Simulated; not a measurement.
# C2AlH5, r2SCAN: a self-consistent calculation at fixed positions

Program: an electronic-structure code (development build), plane waves with its own PAW datasets. The system is an isolated atom, molecule or cluster in a periodic box.

## Input

Lengths are in Å, energies in eV and positions fractional. Keys for the starting density, mixing and convergence are left out.

```yaml
crystal:
  lattice:
    - [15.313038, 0.0, 0.0]
    - [0.0, 15.74037, 0.0]
    - [0.0, 0.0, 14.044727]
  atoms:
    - { symbol: C, position: [0.565188043, 0.433263721, 0.498583383] }
    - { symbol: C, position: [0.475049899, 0.461123502, 0.525037949] }
    - { symbol: Al, position: [0.429138295, 0.547931819, 0.469052754] }
    - { symbol: H, position: [0.58461722, 0.377298732, 0.542211463] }
    - { symbol: H, position: [0.612172198, 0.483154501, 0.516166603] }
    - { symbol: H, position: [0.570774229, 0.420301498, 0.426770681] }
    - { symbol: H, position: [0.438971099, 0.427723956, 0.577149358] }
    - { symbol: H, position: [0.387827802, 0.622701268, 0.422850642] }
kpoints:
  mp_grid: { grid: [1, 1, 1], shift: [0.0, 0.0, 0.0] }
magnetization:
  spin_polarized: false
scf:
  occupations: { method: gaussian, width: 0.0726 }
  lower_state_search: "off"
hamiltonian:
  pseudopotentials: { kind: paw }
  xc: r2scan
basis:
  ecutwfc: 500
```

## Result

- Free energy: -1120.0006 eV per cell, -140.0001 eV per atom (its zero depends on the PAW datasets)
- Energy extrapolated to zero smearing: -1120.0006 eV per cell
- Valence electrons: 16
- k-points at the start of the run: 1
- Spin: not polarised

Electrons near each atom are the smooth valence density's integral over a sphere (radii in Å: C 1.06, Al 1.40, H 0.66). The spheres may overlap, only waves up to 11 Å⁻¹ are summed, and the values aren't ionic charges.

| Atom | Electrons |
|---|---|
| C 1 | 4.70 |
| C 2 | 4.35 |
| Al 3 | 2.62 |
| H 4 | 0.85 |
| H 5 | 0.88 |
| H 6 | 0.96 |
| H 7 | 0.90 |
| H 8 | 0.71 |

Long-wave Fourier components of the smooth valence density, as its integral over the cell times exp(-iG·r), in electrons:

| h k l | d, Å | Re | Im |
|---|---|---|---|
| 0 1 0 | 15.740 | -14.2 | -2.83 |
| 1 0 0 | 15.313 | -14.2 | 0.30 |
| 0 0 1 | 14.045 | -15.0 | 0.03 |
| 1 1 0 | 10.976 | 14.3 | 2.37 |
| 1 -1 0 | 10.976 | 11.0 | -3.02 |
| 0 1 1 | 10.479 | 14.1 | 2.63 |
| 0 1 -1 | 10.479 | 12.6 | 2.91 |
| 1 0 1 | 10.351 | 13.1 | -0.62 |
| 1 0 -1 | 10.351 | 13.6 | -0.27 |
| 1 1 1 | 8.648 | -13.9 | -2.30 |
| 1 1 -1 | 8.648 | -13.1 | -2.07 |
| 1 -1 1 | 8.648 | -9.59 | 3.68 |
| 1 -1 -1 | 8.648 | -11.1 | 2.45 |
| 0 2 0 | 7.870 | 9.72 | 5.10 |

This state isn't known to be the ground state.
